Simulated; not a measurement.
# ZnPtC6N6, a composed functional: a self-consistent calculation at fixed positions

Program: an electronic-structure code (development build), plane waves with its own PAW datasets. The cell is strained, with displaced atoms. It was generated, and needn't be a real material.

## Input

Lengths are in Å, energies in eV and positions fractional. Keys for the starting density, mixing and convergence are left out.

```yaml
crystal:
  lattice:
    - [0.17237839, 5.07535855, 5.04477996]
    - [5.54599591, -0.10669066, 5.323849]
    - [5.46445336, 5.27288504, -0.0251481]
  atoms:
    - { symbol: Zn, position: [0.50012582, 0.49982938, 0.49798395] }
    - { symbol: Pt, position: [0.0034565, 0.99818277, 0.99902919] }
    - { symbol: C, position: [0.19033141, 0.19203545, 0.80980152] }
    - { symbol: C, position: [0.80670649, 0.80732946, 0.19060491] }
    - { symbol: C, position: [0.80439437, 0.19151073, 0.19428816] }
    - { symbol: C, position: [0.18874533, 0.80887103, 0.80242941] }
    - { symbol: C, position: [0.19258527, 0.80830316, 0.19284887] }
    - { symbol: C, position: [0.80498649, 0.1948314, 0.80551992] }
    - { symbol: "N", position: [0.29329034, 0.29593543, 0.70590955] }
    - { symbol: "N", position: [0.7034415, 0.70354898, 0.29479061] }
    - { symbol: "N", position: [0.70122937, 0.29944544, 0.29770121] }
    - { symbol: "N", position: [0.29857443, 0.70809267, 0.70073176] }
    - { symbol: "N", position: [0.29194374, 0.70453459, 0.2968928] }
    - { symbol: "N", position: [0.70220177, 0.29877624, 0.70312236] }
kpoints:
  mp_grid: { grid: [3, 3, 3], shift: [0.0, 0.0, 0.0] }
magnetization:
  spin_polarized: false
scf:
  occupations: { method: gaussian, width: 0.1132 }
  lower_state_search: "off"
hamiltonian:
  pseudopotentials: { kind: paw }
  xc:
    exchange: { pbe: { weight: 1.0, kappa: 0.786, mu: 0.1922 } }
    correlation: pbe
basis:
  ecutwfc: 420
```

## Result

- Free energy: -19569.5111 eV per cell, -1397.8222 eV per atom (its zero depends on the PAW datasets)
- Energy extrapolated to zero smearing: -19569.5111 eV per cell
- Valence electrons: 84
- k-points at the start of the run: 14
- Spin: not polarised

Electrons near each atom are the smooth valence density's integral over a sphere (radii in Å: Zn 1.40, Pt 1.40, C 1.06, N 1.02). The spheres may overlap, only waves up to 11 Å⁻¹ are summed, and the values aren't ionic charges.

| Atom | Electrons |
|---|---|
| Zn 1 | 11.37 |
| Pt 2 | 17.67 |
| C 3 | 5.06 |
| C 4 | 5.02 |
| C 5 | 4.65 |
| C 6 | 4.87 |
| C 7 | 5.08 |
| C 8 | 5.01 |
| N 9 | 5.55 |
| N 10 | 5.55 |
| N 11 | 5.34 |
| N 12 | 5.47 |
| N 13 | 5.58 |
| N 14 | 5.55 |

Long-wave Fourier components of the smooth valence density, as its integral over the cell times exp(-iG·r), in electrons:

| h k l | d, Å | Re | Im |
|---|---|---|---|
| 0 1 0 | 6.276 | 4.34 | 0.24 |
| 0 0 1 | 6.150 | 4.12 | 0.00 |
| 1 1 1 | 6.099 | 4.15 | -0.09 |
| 1 0 0 | 5.843 | 4.14 | -0.33 |
| 0 1 1 | 5.414 | 44.1 | 0.37 |
| 1 0 1 | 5.220 | 43.5 | 0.07 |
| 1 1 0 | 5.186 | 43.5 | -0.31 |
| 1 2 1 | 3.839 | 14.1 | 0.20 |
| 1 1 2 | 3.794 | 13.9 | 0.20 |
| 0 1 -1 | 3.792 | 14.0 | -0.24 |
| 1 -1 0 | 3.722 | 14.0 | -0.84 |
| 1 0 -1 | 3.657 | 13.9 | -0.45 |
| 2 1 1 | 3.575 | 13.4 | -0.49 |
| 0 2 1 | 3.287 | 3.23 | -0.05 |

This state isn't known to be the ground state.
